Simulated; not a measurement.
# Na2H2F8, PBE: a self-consistent calculation at fixed positions

Program: an electronic-structure code (development build), plane waves with its own PAW datasets. The cell is a known structure type with other elements put in, at an estimated volume. It was generated, and needn't be a real material.

## Input

Lengths are in Å, energies in eV and positions fractional. Keys for the starting density, mixing and convergence are left out.

```yaml
crystal:
  lattice:
    - [3.600738, 0.0, 0.0]
    - [1.800369, -6.625286, 0.0]
    - [0.0, 0.0, -5.156455]
  atoms:
    - { symbol: Na, position: [0.34183, 0.31634, 0.95382] }
    - { symbol: Na, position: [0.65817, 0.68366, 0.45382] }
    - { symbol: H, position: [0.9165, 0.167, 0.4052] }
    - { symbol: H, position: [0.0835, 0.833, 0.9052] }
    - { symbol: F, position: [0.8398, 0.3204, 0.687] }
    - { symbol: F, position: [0.1602, 0.6796, 0.187] }
    - { symbol: F, position: [0.0327, 0.9346, 0.5709] }
    - { symbol: F, position: [0.9673, 0.0654, 0.0709] }
    - { symbol: F, position: [0.7999, 0.4002, 0.2131] }
    - { symbol: F, position: [0.2001, 0.5998, 0.7131] }
    - { symbol: F, position: [0.4157, 0.1686, 0.387] }
    - { symbol: F, position: [0.5843, 0.8314, 0.887] }
kpoints:
  mp_grid: { grid: [5, 3, 4], shift: [0.5, 0.5, 0.0] }
magnetization:
  spin_polarized: false
scf:
  occupations: { method: fermi_dirac, width: 0.085 }
  lower_state_search: "off"
hamiltonian:
  pseudopotentials: { kind: paw }
  xc: pbe
basis:
  ecutwfc: 420
```

## Result

- Free energy: -9458.5109 eV per cell, -788.2092 eV per atom (its zero depends on the PAW datasets)
- Energy extrapolated to zero smearing: -9458.2445 eV per cell
- Valence electrons: 76
- k-points at the start of the run: 24
- Spin: not polarised

Electrons near each atom are the smooth valence density's integral over a sphere (radii in Å: Na 1.40, H 0.66, F 0.96). The spheres may overlap, only waves up to 11 Å⁻¹ are summed, and the values aren't ionic charges.

| Atom | Electrons |
|---|---|
| Na 1 | 8.43 |
| Na 2 | 8.43 |
| H 3 | 0.29 |
| H 4 | 0.29 |
| F 5 | 6.49 |
| F 6 | 6.49 |
| F 7 | 6.46 |
| F 8 | 6.46 |
| F 9 | 6.50 |
| F 10 | 6.50 |
| F 11 | 6.45 |
| F 12 | 6.45 |

Long-wave Fourier components of the smooth valence density, as its integral over the cell times exp(-iG·r), in electrons:

| h k l | d, Å | Re | Im |
|---|---|---|---|
| 0 1 0 | 6.625 | -3.68 | 0.00 |
| 0 1 1 | 4.069 | -2.45 | -5.89 |
| 0 1 -1 | 4.069 | 2.45 | -5.89 |
| 1 0 0 | 3.475 | 4.19 | 0.00 |
| 1 1 0 | 3.475 | 4.19 | 0.00 |
| 0 2 0 | 3.313 | -11.5 | 0.00 |
| 1 0 1 | 2.881 | 2.34 | -5.97 |
| 1 0 -1 | 2.881 | -2.34 | -5.97 |
| 1 1 1 | 2.881 | -2.34 | 5.97 |
| 1 1 -1 | 2.881 | 2.34 | 5.97 |
| 1 2 0 | 2.791 | 2.72 | 0.00 |
| 1 -1 0 | 2.791 | 2.72 | 0.00 |
| 0 2 1 | 2.787 | -9.86 | 8.69 |
| 0 2 -1 | 2.787 | 9.86 | 8.69 |

This state isn't known to be the ground state.
